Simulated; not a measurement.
# Sb2FeCo6, r2SCAN with spin-orbit coupling: a self-consistent calculation at fixed positions

Program: an electronic-structure code (development build), plane waves with its own PAW datasets. The cell is a known structure type with other elements put in, at an estimated volume. It was generated, and needn't be a real material.

## Input

Lengths are in Å, energies in eV and positions fractional. Keys for the starting density, mixing and convergence are left out.

```yaml
crystal:
  lattice:
    - [3.376677, 5.848573, 0.0]
    - [-3.376677, 5.848573, 0.0]
    - [0.0, 0.0, 3.444725]
  atoms:
    - { symbol: Sb, position: [0.3333, 0.3334, 0.0] }
    - { symbol: Sb, position: [0.6667, 0.6666, 0.0] }
    - { symbol: Fe, position: [0.0, 0.0, 0.5] }
    - { symbol: Co, position: [0.599, 0.401, 0.5] }
    - { symbol: Co, position: [0.401, 0.0, 0.5] }
    - { symbol: Co, position: [0.0, 0.599, 0.5] }
    - { symbol: Co, position: [0.24, 0.76, 0.0] }
    - { symbol: Co, position: [0.76, 0.0, 0.0] }
    - { symbol: Co, position: [0.0, 0.24, 0.0] }
kpoints:
  mp_grid: { grid: [3, 3, 5], shift: [0.0, 0.0, 0.0] }
magnetization:
  noncollinear: true
  spin_orbit: true
scf:
  occupations: { method: fermi_dirac }
hamiltonian:
  pseudopotentials: { kind: paw_fr }
  xc: r2scan
basis:
  ecutwfc: 500
```

## Result

- Free energy: -48234.9044 eV per cell, -5359.4338 eV per atom (its zero depends on the PAW datasets)
- Energy extrapolated to zero smearing: -48234.6346 eV per cell
- Valence electrons: 148
- k-points at the start of the run: 12
- Spin: spinor wavefunctions, with every site's spin moment under 0.01 μB

Electrons near each atom are the smooth valence density's integral over a sphere (radii in Å: Sb 1.40, Fe 1.40, Co 1.39). The spheres may overlap, only waves up to 11 Å⁻¹ are summed, and the values aren't ionic charges.

| Atom | Electrons |
|---|---|
| Sb 1 | 13.36 |
| Sb 2 | 13.36 |
| Fe 3 | 15.85 |
| Co 4 | 16.43 |
| Co 5 | 16.43 |
| Co 6 | 16.43 |
| Co 7 | 16.55 |
| Co 8 | 16.54 |
| Co 9 | 16.55 |

Long-wave Fourier components of the smooth valence density, as its integral over the cell times exp(-iG·r), in electrons:

| h k l | d, Å | Re | Im |
|---|---|---|---|
| 0 1 0 | 5.849 | 9.59 | 0.00 |
| 1 0 0 | 5.849 | 9.60 | 0.00 |
| 1 1 0 | 5.849 | 9.60 | 0.00 |
| 0 0 1 | 3.445 | 7.32 | 0.00 |
| 1 2 0 | 3.377 | 2.59 | -3.25 |
| 1 -1 0 | 3.377 | 2.59 | -3.25 |
| 2 1 0 | 3.377 | 2.59 | 3.25 |
| 0 1 1 | 2.968 | 1.83 | 0.00 |
| 0 1 -1 | 2.968 | 1.83 | 0.00 |
| 1 0 1 | 2.968 | 1.84 | 0.00 |
| 1 0 -1 | 2.968 | 1.84 | 0.00 |
| 1 1 1 | 2.968 | 1.84 | 0.00 |
| 1 1 -1 | 2.968 | 1.84 | 0.00 |
| 0 2 0 | 2.924 | 10.8 | 0.00 |

This state isn't known to be the ground state.
